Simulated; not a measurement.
# Co2O2, PBE: a self-consistent calculation at fixed positions

Program: an electronic-structure code (development build), plane waves with its own PAW datasets. The cell is a known structure type with other elements put in, at an estimated volume. It was generated, and needn't be a real material.

## Input

Lengths are in Å, energies in eV and positions fractional. Keys for the starting density, mixing and convergence are left out.

```yaml
crystal:
  lattice:
    - [4.36442576, 2.18221288, 2.18221288]
    - [2.18221288, 4.36442576, 2.18221288]
    - [2.18221288, 2.18221288, 4.36442576]
  atoms:
    - { symbol: Co, position: [0.0, 0.0, 0.0], spin: 3.0 }
    - { symbol: Co, position: [0.5, 0.5, 0.5], spin: -3.0 }
    - { symbol: O, position: [0.25, 0.25, 0.25] }
    - { symbol: O, position: [0.75, 0.75, 0.75] }
kpoints:
  mp_grid: { grid: [7, 7, 7], shift: [0.5, 0.5, 0.5] }
magnetization:
  spin_polarized: true
scf:
  occupations: { method: fermi_dirac }
hamiltonian:
  pseudopotentials: { kind: paw }
  xc: pbe
basis:
  ecutwfc: 420
```

## Result

- Free energy: -11384.4175 eV per cell, -2846.1044 eV per atom (its zero depends on the PAW datasets)
- Energy extrapolated to zero smearing: -11384.3119 eV per cell
- Valence electrons: 46
- k-points at the start of the run: 44
- Spin: collinear
- Total spin moment of the cell: about 0.0 μB

Electrons near each atom are the smooth valence density's integral over a sphere (radii in Å: Co 1.39, O 0.95). The spheres may overlap, only waves up to 11 Å⁻¹ are summed, and the values aren't ionic charges. The spin moments are the program's own, from other spheres that don't overlap.

| Atom | Electrons | Spin moment, μB |
|---|---|---|
| Co 1 | 16.27 | 2.41 |
| Co 2 | 16.27 | -2.41 |
| O 3 | 5.68 | 0.00 |
| O 4 | 5.68 | 0.00 |

Long-wave Fourier components of the smooth valence density, as its integral over the cell times exp(-iG·r), in electrons:

| h k l | d, Å | Re | Im |
|---|---|---|---|
| 0 1 1 | 2.520 | 14.9 | 0.00 |
| 1 0 1 | 2.520 | 14.9 | 0.00 |
| 1 1 0 | 2.520 | 14.9 | 0.00 |
| 2 2 2 | 2.520 | 14.9 | 0.00 |
| 1 2 1 | 2.182 | 27.2 | 0.00 |
| 2 1 1 | 2.182 | 27.2 | 0.00 |
| 1 1 2 | 2.182 | 27.2 | 0.00 |
| 0 1 -1 | 1.543 | 18.5 | 0.00 |
| 1 -1 0 | 1.543 | 18.5 | 0.00 |
| 1 0 -1 | 1.543 | 18.5 | 0.00 |
| 2 3 3 | 1.543 | 18.6 | 0.00 |
| 3 2 3 | 1.543 | 18.6 | 0.00 |
| 3 3 2 | 1.543 | 18.6 | 0.00 |
| 0 2 0 | 1.316 | 9.33 | 0.00 |

This state isn't known to be the ground state.
